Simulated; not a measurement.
# S2Sr2Se, revPBE: a self-consistent calculation at fixed positions

Program: an electronic-structure code (development build), plane waves with its own PAW datasets. The cell is a crystal's, with a point defect. It was generated, and needn't be a real material.

## Input

Lengths are in Å, energies in eV and positions fractional. Keys for the starting density, mixing and convergence are left out.

```yaml
crystal:
  lattice:
    - [-3.209272, 6.795966, 3.260311]
    - [3.24418, 0.005229, 3.284762]
    - [3.175471, 3.344114, 0.073938]
  atoms:
    - { symbol: S, position: [0.001531, 0.012469, 0.986012] }
    - { symbol: S, position: [0.507717, 0.510278, 0.942756] }
    - { symbol: Sr, position: [0.255043, 0.747281, 0.482551] }
    - { symbol: Sr, position: [0.74728, 0.258954, 0.51968] }
    - { symbol: Se, position: [0.852005, 0.658577, 0.711862] }
kpoints:
  mp_grid: { grid: [3, 5, 5], shift: [0.0, 0.5, 0.0] }
magnetization:
  spin_polarized: false
scf:
  occupations: { method: fermi_dirac, width: 0.0105 }
  lower_state_search: "off"
hamiltonian:
  pseudopotentials: { kind: paw }
  xc: revpbe
basis:
  ecutwfc: 420
```

## Result

- Free energy: -14385.3488 eV per cell, -2877.0698 eV per atom (its zero depends on the PAW datasets)
- Energy extrapolated to zero smearing: -14385.3481 eV per cell
- Valence electrons: 48
- k-points at the start of the run: 38
- Spin: not polarised

Electrons near each atom are the smooth valence density's integral over a sphere (radii in Å: S 1.32, Sr 1.40, Se 1.40). The spheres may overlap, only waves up to 11 Å⁻¹ are summed, and the values aren't ionic charges.

| Atom | Electrons |
|---|---|
| S 1 | 5.20 |
| S 2 | 5.26 |
| Sr 3 | 7.96 |
| Sr 4 | 8.21 |
| Se 5 | 15.15 |

Long-wave Fourier components of the smooth valence density, as its integral over the cell times exp(-iG·r), in electrons:

| h k l | d, Å | Re | Im |
|---|---|---|---|
| 1 0 0 | 7.563 | 8.58 | 12.3 |
| 1 0 1 | 3.979 | -12.7 | 3.97 |
| 0 1 0 | 3.932 | -7.36 | 10.5 |
| 0 1 1 | 3.900 | -6.69 | -10.2 |
| 1 1 1 | 3.812 | -2.21 | -10.9 |
| 1 -1 0 | 3.805 | 0.01 | -11.5 |
| 2 0 0 | 3.781 | -7.90 | 11.7 |
| 0 0 1 | 3.697 | -7.38 | 13.7 |
| 2 0 1 | 3.369 | 6.74 | -5.10 |
| 1 1 0 | 3.240 | 4.68 | -0.11 |
| 1 -1 -1 | 3.200 | 4.28 | -2.19 |
| 2 1 1 | 3.059 | 8.86 | -5.63 |
| 2 -1 0 | 3.037 | 11.3 | -2.93 |
| 1 0 -1 | 2.909 | 8.37 | -7.68 |

This state isn't known to be the ground state.
